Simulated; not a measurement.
# Ta2Pb2, r2SCAN: a self-consistent calculation at fixed positions

Program: an electronic-structure code (development build), plane waves with its own PAW datasets. The cell is a known structure type with other elements put in, at an estimated volume. It was generated, and needn't be a real material.

## Input

Lengths are in Å, energies in eV and positions fractional. Keys for the starting density, mixing and convergence are left out.

```yaml
crystal:
  lattice:
    - [4.211532, 0.0, 0.0]
    - [0.0, 4.211532, 0.0]
    - [0.0, 0.0, 5.322301]
  atoms:
    - { symbol: Ta, position: [0.0, 0.0, 0.0] }
    - { symbol: Ta, position: [0.5, 0.5, 0.0] }
    - { symbol: Pb, position: [0.5, 0.0, 0.2385] }
    - { symbol: Pb, position: [0.0, 0.5, 0.7615] }
kpoints:
  mp_grid: { grid: [4, 4, 4], shift: [0.5, 0.5, 0.5] }
magnetization:
  spin_polarized: false
scf:
  occupations: { method: fermi_dirac }
  lower_state_search: "off"
hamiltonian:
  pseudopotentials: { kind: paw }
  xc: r2scan
basis:
  ecutwfc: 500
```

## Result

- Free energy: -43719.5431 eV per cell, -10929.8858 eV per atom (its zero depends on the PAW datasets)
- Energy extrapolated to zero smearing: -43719.4969 eV per cell
- Valence electrons: 54
- k-points at the start of the run: 6
- Spin: not polarised

Electrons near each atom are the smooth valence density's integral over a sphere (radii in Å: Ta 1.40, Pb 1.40). The spheres may overlap, only waves up to 11 Å⁻¹ are summed, and the values aren't ionic charges.

| Atom | Electrons |
|---|---|
| Ta 1 | 11.85 |
| Ta 2 | 11.85 |
| Pb 3 | 12.87 |
| Pb 4 | 12.87 |

Long-wave Fourier components of the smooth valence density, as its integral over the cell times exp(-iG·r), in electrons:

| h k l | d, Å | Re | Im |
|---|---|---|---|
| 0 0 1 | 5.322 | 22.2 | 0.00 |
| 0 1 1 | 3.303 | 0.00 | -16.4 |
| 0 1 -1 | 3.303 | 0.00 | 16.4 |
| 1 0 1 | 3.303 | 0.00 | 16.4 |
| 1 0 -1 | 3.303 | 0.00 | -16.4 |
| 1 1 0 | 2.978 | -1.80 | 0.00 |
| 1 -1 0 | 2.978 | -1.80 | 0.00 |
| 0 0 2 | 2.661 | -1.55 | 0.00 |
| 1 1 1 | 2.599 | 9.91 | 0.00 |
| 1 1 -1 | 2.599 | 9.91 | 0.00 |
| 1 -1 1 | 2.599 | 9.91 | 0.00 |
| 1 -1 -1 | 2.599 | 9.91 | 0.00 |
| 0 1 2 | 2.250 | 0.00 | -1.67 |
| 0 1 -2 | 2.250 | 0.00 | 1.67 |

This state isn't known to be the ground state.
